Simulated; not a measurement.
# Bi2K2F12, PBE: a self-consistent calculation at fixed positions

Program: an electronic-structure code (development build), plane waves with its own PAW datasets. The cell is a slab in vacuum. It was generated, and needn't be a real material.

## Input

Lengths are in Å, energies in eV and positions fractional. Keys for the starting density, mixing and convergence are left out.

```yaml
crystal:
  lattice:
    - [10.193784, 0.0, 0.0]
    - [0.036852, -5.411043, 0.0]
    - [0.0, 0.0, 13.439345]
  atoms:
    - { symbol: Bi, position: [0.237456, 0.037164, 0.02369] }
    - { symbol: Bi, position: [0.761317, 0.993248, 0.035519] }
    - { symbol: K, position: [0.018709, 0.524832, 0.217224] }
    - { symbol: K, position: [0.517355, 0.47353, 0.233383] }
    - { symbol: F, position: [0.258968, 0.67991, 0.143105] }
    - { symbol: F, position: [0.754797, 0.717003, 0.309677] }
    - { symbol: F, position: [0.284157, 0.294208, 0.311776] }
    - { symbol: F, position: [0.751362, 0.277311, 0.138924] }
    - { symbol: F, position: [0.133539, 0.131701, 0.146843] }
    - { symbol: F, position: [0.902953, 0.681732, 0.074481] }
    - { symbol: F, position: [0.112863, 0.890757, 0.310524] }
    - { symbol: F, position: [0.927201, 0.220462, 0.368666] }
    - { symbol: F, position: [0.615764, 0.100678, 0.309564] }
    - { symbol: F, position: [0.418148, 0.692893, 0.371054] }
    - { symbol: F, position: [0.610516, 0.874569, 0.148936] }
    - { symbol: F, position: [0.396324, 0.281474, 0.086653] }
kpoints:
  mp_grid: { grid: [2, 4, 1], shift: [0.0, 0.5, 0.0] }
magnetization:
  spin_polarized: false
scf:
  occupations: { method: fermi_dirac }
  lower_state_search: "off"
hamiltonian:
  pseudopotentials: { kind: paw }
  xc: pbe
basis:
  ecutwfc: 420
```

## Result

- Free energy: -37554.1513 eV per cell, -2347.1345 eV per atom (its zero depends on the PAW datasets)
- Energy extrapolated to zero smearing: -37553.7176 eV per cell
- Valence electrons: 132
- k-points at the start of the run: 4
- Spin: not polarised

Electrons near each atom are the smooth valence density's integral over a sphere (radii in Å: Bi 1.40, K 1.40, F 0.96). The spheres may overlap, only waves up to 11 Å⁻¹ are summed, and the values aren't ionic charges.

| Atom | Electrons |
|---|---|
| Bi 1 | 12.56 |
| Bi 2 | 12.55 |
| K 3 | 7.85 |
| K 4 | 7.87 |
| F 5 | 6.53 |
| F 6 | 6.39 |
| F 7 | 6.38 |
| F 8 | 6.62 |
| F 9 | 6.63 |
| F 10 | 6.62 |
| F 11 | 6.40 |
| F 12 | 6.38 |
| F 13 | 6.40 |
| F 14 | 6.39 |
| F 15 | 6.56 |
| F 16 | 6.59 |

Long-wave Fourier components of the smooth valence density, as its integral over the cell times exp(-iG·r), in electrons:

| h k l | d, Å | Re | Im |
|---|---|---|---|
| 0 0 1 | 13.439 | 39.3 | -87.4 |
| 1 0 0 | 10.194 | 0.11 | -1.14 |
| 1 0 1 | 8.122 | 2.70 | 1.46 |
| 1 0 -1 | 8.122 | 2.92 | -2.25 |
| 0 0 2 | 6.720 | -11.0 | -19.6 |
| 1 0 2 | 5.610 | 4.51 | -1.54 |
| 1 0 -2 | 5.610 | 3.31 | 1.11 |
| 0 1 0 | 5.411 | 15.8 | -3.19 |
| 2 0 0 | 5.097 | -20.5 | -1.87 |
| 0 1 1 | 5.019 | 15.7 | -1.28 |
| 0 1 -1 | 5.019 | 18.1 | -3.99 |
| 1 1 0 | 4.793 | -2.38 | 4.57 |
| 1 -1 0 | 4.766 | 8.78 | 1.65 |
| 2 0 1 | 4.766 | -32.3 | 2.40 |

This state isn't known to be the ground state.
